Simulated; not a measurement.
# Sr2F2Bi2S4, r2SCAN: a self-consistent calculation at fixed positions

Program: an electronic-structure code (development build), plane waves with its own PAW datasets. The cell is strained, with displaced atoms. It was generated, and needn't be a real material. It carries a charge of +1 e.

## Input

Lengths are in Å, energies in eV and positions fractional. Keys for the starting density, mixing and convergence are left out.

```yaml
crystal:
  lattice:
    - [4.205818, -0.002903, -0.015725]
    - [-0.002903, 4.191386, -0.021232]
    - [-0.053255, -0.071905, 14.034876]
  atoms:
    - { symbol: Sr, position: [0.260439, 0.216894, 0.104225], spin: 0.1 }
    - { symbol: Sr, position: [0.743603, 0.740486, 0.89987], spin: 0.1 }
    - { symbol: F, position: [0.760568, 0.223973, 0.99971], spin: 0.1 }
    - { symbol: F, position: [0.249771, 0.710402, 0.993111], spin: 0.1 }
    - { symbol: Bi, position: [0.232114, 0.218591, 0.624523], spin: 0.1 }
    - { symbol: Bi, position: [0.745318, 0.73735, 0.376685], spin: 0.1 }
    - { symbol: S, position: [0.24943, 0.217195, 0.368089], spin: 0.1 }
    - { symbol: S, position: [0.766143, 0.746755, 0.616847], spin: 0.1 }
    - { symbol: S, position: [0.260115, 0.268722, 0.803695], spin: 0.1 }
    - { symbol: S, position: [0.769357, 0.728663, 0.182157], spin: 0.1 }
kpoints:
  mp_grid: { grid: [4, 4, 2], shift: [0.5, 0.5, 0.0] }
magnetization:
  spin_polarized: true
scf:
  occupations: { method: fermi_dirac, width: 0.0272 }
hamiltonian:
  pseudopotentials: { kind: paw }
  xc: r2scan
basis:
  ecutwfc: 500
total_charge: 1.0
```

## Result

- Free energy: -37194.0344 eV per cell, -3719.4034 eV per atom (its zero depends on the PAW datasets)
- Energy extrapolated to zero smearing: -37194.0261 eV per cell
- Valence electrons: 87
- k-points at the start of the run: 16
- Spin: collinear
- Total spin moment of the cell: about 1.0 μB

Electrons near each atom are the smooth valence density's integral over a sphere (radii in Å: Sr 1.40, F 0.96, Bi 1.40, S 1.32). The spheres may overlap, only waves up to 11 Å⁻¹ are summed, and the values aren't ionic charges. The spin moments are the program's own, from other spheres that don't overlap.

| Atom | Electrons | Spin moment, μB |
|---|---|---|
| Sr 1 | 7.94 | 0.00 |
| Sr 2 | 7.96 | 0.00 |
| F 3 | 6.73 | 0.01 |
| F 4 | 6.73 | 0.01 |
| Bi 5 | 12.54 | 0.00 |
| Bi 6 | 12.45 | -0.01 |
| S 7 | 5.11 | 0.11 |
| S 8 | 5.13 | 0.12 |
| S 9 | 5.19 | 0.23 |
| S 10 | 5.13 | 0.34 |

Long-wave Fourier components of the smooth valence density, as the integral over the cell of the density times exp(-iG·r), in electrons:

| h k l | d, Å | Re | Im |
|---|---|---|---|
| 0 0 1 | 14.034 | 4.77 | 0.00 |
| 0 0 2 | 7.017 | 11.1 | -0.19 |
| 0 0 3 | 4.678 | 21.3 | 0.70 |
| 1 0 0 | 4.206 | 1.27 | -0.01 |
| 0 1 0 | 4.191 | 1.34 | 0.24 |
| 1 0 -1 | 4.037 | -9.50 | -0.60 |
| 0 1 -1 | 4.027 | -9.61 | -0.35 |
| 1 0 1 | 4.020 | 7.74 | 0.79 |
| 0 1 1 | 4.005 | 6.61 | 0.22 |
| 1 0 -2 | 3.619 | 17.4 | 3.47 |
| 0 1 -2 | 3.615 | 18.2 | 4.64 |
| 1 0 2 | 3.595 | -17.0 | -0.46 |
| 0 1 2 | 3.582 | -17.6 | -1.88 |
| 0 0 4 | 3.509 | -21.2 | 0.64 |

This state isn't known to be the ground state.
